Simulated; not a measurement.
# Pd4Tm4As4, PBE: a self-consistent calculation at fixed positions

Program: an electronic-structure code (development build), plane waves with its own PAW datasets. The cell is disordered. It was generated, and needn't be a real material.

## Input

Lengths are in Å, energies in eV and positions fractional. Keys for the starting density, mixing and convergence are left out.

```yaml
crystal:
  lattice:
    - [7.103238, -0.514273, -0.10691]
    - [1.280465, 6.607755, -0.185508]
    - [-0.675868, -0.062323, 5.053289]
  atoms:
    - { symbol: Pd, position: [0.495399, 0.169969, 0.811291] }
    - { symbol: Pd, position: [0.744289, 0.426472, 0.767638] }
    - { symbol: Pd, position: [0.065258, 0.641167, 0.184454] }
    - { symbol: Pd, position: [0.379491, 0.217433, 0.306426] }
    - { symbol: Tm, position: [0.015692, 0.071728, 0.1295] }
    - { symbol: Tm, position: [0.215184, 0.861407, 0.655625] }
    - { symbol: Tm, position: [0.133125, 0.406785, 0.671435] }
    - { symbol: Tm, position: [0.455975, 0.578186, 0.087966] }
    - { symbol: As, position: [0.824223, 0.433072, 0.276182] }
    - { symbol: As, position: [0.542782, 0.888377, 0.44167] }
    - { symbol: As, position: [0.716466, 0.793012, 0.881212] }
    - { symbol: As, position: [0.726635, 0.148679, 0.434874] }
kpoints:
  mp_grid: { grid: [3, 3, 4], shift: [0.5, 0.0, 0.0] }
magnetization:
  spin_polarized: false
scf:
  occupations: { method: fermi_dirac }
  lower_state_search: "off"
hamiltonian:
  pseudopotentials: { kind: paw }
  xc: pbe
basis:
  ecutwfc: 420
```

## Result

- Free energy: -98964.5670 eV per cell, -8247.0472 eV per atom (its zero depends on the PAW datasets)
- Energy extrapolated to zero smearing: -98963.8375 eV per cell
- Valence electrons: 224
- k-points at the start of the run: 19
- Spin: not polarised

Electrons near each atom are the smooth valence density's integral over a sphere (radii in Å: Pd 1.40, Tm 1.40, As 1.40). The spheres may overlap, only waves up to 11 Å⁻¹ are summed, and the values aren't ionic charges.

| Atom | Electrons |
|---|---|
| Pd 1 | 17.41 |
| Pd 2 | 17.51 |
| Pd 3 | 17.37 |
| Pd 4 | 17.47 |
| Tm 5 | 21.04 |
| Tm 6 | 21.01 |
| Tm 7 | 21.02 |
| Tm 8 | 21.12 |
| As 9 | 14.48 |
| As 10 | 14.42 |
| As 11 | 14.11 |
| As 12 | 14.51 |

Long-wave Fourier components of the smooth valence density, as its integral over the cell times exp(-iG·r), in electrons:

| h k l | d, Å | Re | Im |
|---|---|---|---|
| 1 0 0 | 7.002 | -6.57 | -2.94 |
| 0 1 0 | 6.678 | -7.67 | -14.4 |
| 1 1 0 | 5.125 | 1.15 | -3.73 |
| 0 0 1 | 5.038 | 1.84 | -3.78 |
| 1 -1 0 | 4.585 | -17.5 | -8.58 |
| 1 0 -1 | 4.391 | -0.75 | 15.0 |
| 0 1 -1 | 4.118 | -13.4 | 14.6 |
| 0 1 1 | 3.932 | -18.4 | 12.1 |
| 1 1 -1 | 3.872 | 14.9 | 13.3 |
| 1 0 1 | 3.843 | 5.56 | -1.32 |
| 2 0 0 | 3.501 | 5.86 | -19.7 |
| 1 -1 -1 | 3.494 | 33.3 | 15.6 |
| 1 1 1 | 3.366 | 21.7 | -16.4 |
| 0 2 0 | 3.339 | 6.51 | 0.83 |

This state isn't known to be the ground state.
